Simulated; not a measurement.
# Nb3Mn3Si3, r2SCAN: a self-consistent calculation at fixed positions

Program: an electronic-structure code (development build), plane waves with its own PAW datasets. The cell is a crystal's, with a point defect. It was generated, and needn't be a real material.

## Input

Lengths are in Å, energies in eV and positions fractional. Keys for the starting density, mixing and convergence are left out.

```yaml
crystal:
  lattice:
    - [6.278714, 0.165425, 0.043986]
    - [-2.996095, 5.561641, -0.160056]
    - [0.024358, -0.088283, 3.653409]
  atoms:
    - { symbol: Nb, position: [0.611449, 0.014923, 0.465557] }
    - { symbol: Mn, position: [0.387812, 0.402415, 0.495591] }
    - { symbol: Nb, position: [0.026079, 0.629471, 0.525229] }
    - { symbol: Mn, position: [0.242143, 0.981905, 0.029685] }
    - { symbol: Mn, position: [0.744036, 0.77586, 0.031435] }
    - { symbol: Nb, position: [0.986627, 0.226362, 0.98421] }
    - { symbol: Si, position: [0.350431, 0.704212, 0.060325] }
    - { symbol: Si, position: [0.689009, 0.382385, 0.039444] }
    - { symbol: Si, position: [0.967779, 0.003923, 0.466814] }
kpoints:
  mp_grid: { grid: [3, 3, 5], shift: [0.5, 0.5, 0.5] }
magnetization:
  spin_polarized: false
scf:
  occupations: { method: fermi_dirac }
  lower_state_search: "off"
hamiltonian:
  pseudopotentials: { kind: paw }
  xc: r2scan
basis:
  ecutwfc: 500
```

## Result

- Free energy: -27317.4544 eV per cell, -3035.2727 eV per atom (its zero depends on the PAW datasets)
- Energy extrapolated to zero smearing: -27317.2930 eV per cell
- Valence electrons: 96
- k-points at the start of the run: 23
- Spin: not polarised

Electrons near each atom are the smooth valence density's integral over a sphere (radii in Å: Nb 1.40, Mn 1.40, Si 1.40). The spheres may overlap, only waves up to 11 Å⁻¹ are summed, and the values aren't ionic charges.

| Atom | Electrons |
|---|---|
| Nb 1 | 11.71 |
| Mn 2 | 14.32 |
| Nb 3 | 11.43 |
| Mn 4 | 14.96 |
| Mn 5 | 15.26 |
| Nb 6 | 11.95 |
| Si 7 | 4.13 |
| Si 8 | 3.72 |
| Si 9 | 4.78 |

Long-wave Fourier components of the smooth valence density, as the integral over the cell of the density times exp(-iG·r), in electrons:

| h k l | d, Å | Re | Im |
|---|---|---|---|
| 0 1 0 | 5.633 | 9.41 | 4.02 |
| 1 0 0 | 5.606 | 2.99 | -1.72 |
| 1 -1 0 | 5.362 | 9.23 | 0.96 |
| 0 0 1 | 3.650 | 4.92 | -6.00 |
| 1 1 0 | 3.299 | -10.0 | 4.55 |
| 1 -2 0 | 3.151 | -16.4 | -1.73 |
| 2 -1 0 | 3.136 | -21.8 | 0.60 |
| 0 1 -1 | 3.134 | 15.3 | 10.9 |
| 1 0 -1 | 3.074 | 10.3 | 0.83 |
| 1 -1 1 | 3.070 | 7.71 | -4.25 |
| 1 0 1 | 3.044 | 12.3 | 7.34 |
| 0 1 1 | 2.997 | 19.3 | 2.58 |
| 1 -1 -1 | 2.967 | 8.59 | -0.93 |
| 0 2 0 | 2.817 | 3.64 | 6.01 |

This state isn't known to be the ground state. Spin polarisation was switched off, and a magnetic state may lie much lower.
